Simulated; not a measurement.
# Mn2Sb2, a composed functional: a self-consistent calculation at fixed positions

Program: an electronic-structure code (development build), plane waves with its own PAW datasets. The cell matches entry 9008900 of the Crystallography Open Database, at 1.003 times its volume per atom.

## Input

Lengths are in Å, energies in eV and positions fractional. Keys for the starting density, mixing and convergence are left out.

```yaml
crystal:
  lattice:
    - [2.062095, 3.571649, 0.0]
    - [-2.062095, 3.571649, 0.0]
    - [0.0, 0.0, 5.789883]
  atoms:
    - { symbol: Mn, position: [0.0, 0.0, 0.0] }
    - { symbol: Mn, position: [0.0, 0.0, 0.5] }
    - { symbol: Sb, position: [0.33333, 0.33334, 0.25] }
    - { symbol: Sb, position: [0.66666, 0.66667, 0.75] }
kpoints:
  mp_grid: { grid: [3, 3, 2], shift: [0, 0, 0] }
magnetization:
  spin_polarized: false
scf:
  occupations: { method: fermi_dirac }
hamiltonian:
  pseudopotentials: { kind: paw }
  xc: { exchange: pbe, correlation: pbe, exx: { coeff: 0.346 } }
basis:
  ecutwfc: 420
```

## Result

The hybrid ran on the mesh above. Its free energy and density were then corrected to a 5×5×3 mesh, by adding the change that a PBE run showed between the two meshes.

- Free energy: -20767.9864 eV per cell, -5191.9966 eV per atom (its zero depends on the PAW datasets)
- Valence electrons: 60
- k-points at the start of the run: 6
- Spin: not polarised

Electrons near each atom are the smooth valence density's integral over a sphere (radii in Å: Mn 1.40, Sb 1.40). The spheres may overlap, only waves up to 11 Å⁻¹ are summed, and the values aren't ionic charges.

| Atom | Electrons |
|---|---|
| Mn 1 | 14.31 |
| Mn 2 | 14.31 |
| Sb 3 | 13.13 |
| Sb 4 | 13.13 |

Long-wave Fourier components of the smooth valence density, as its integral over the cell times exp(-iG·r), in electrons:

| h k l | d, Å | Re | Im |
|---|---|---|---|
| 0 1 0 | 3.572 | 12.8 | 0.00 |
| 1 0 0 | 3.572 | 12.8 | 0.00 |
| 1 1 0 | 3.572 | 12.8 | 0.00 |
| 0 1 1 | 3.040 | -15.4 | 0.00 |
| 0 1 -1 | 3.040 | 15.4 | 0.00 |
| 1 0 1 | 3.040 | -15.4 | 0.00 |
| 1 0 -1 | 3.040 | 15.4 | 0.00 |
| 1 1 1 | 3.040 | 15.4 | 0.00 |
| 1 1 -1 | 3.040 | -15.4 | 0.00 |
| 0 0 2 | 2.895 | 2.90 | 0.00 |
| 0 1 2 | 2.249 | 23.4 | 0.00 |
| 0 1 -2 | 2.249 | 23.4 | 0.00 |
| 1 0 2 | 2.249 | 23.4 | 0.00 |
| 1 0 -2 | 2.249 | 23.4 | 0.00 |

This state isn't known to be the ground state.
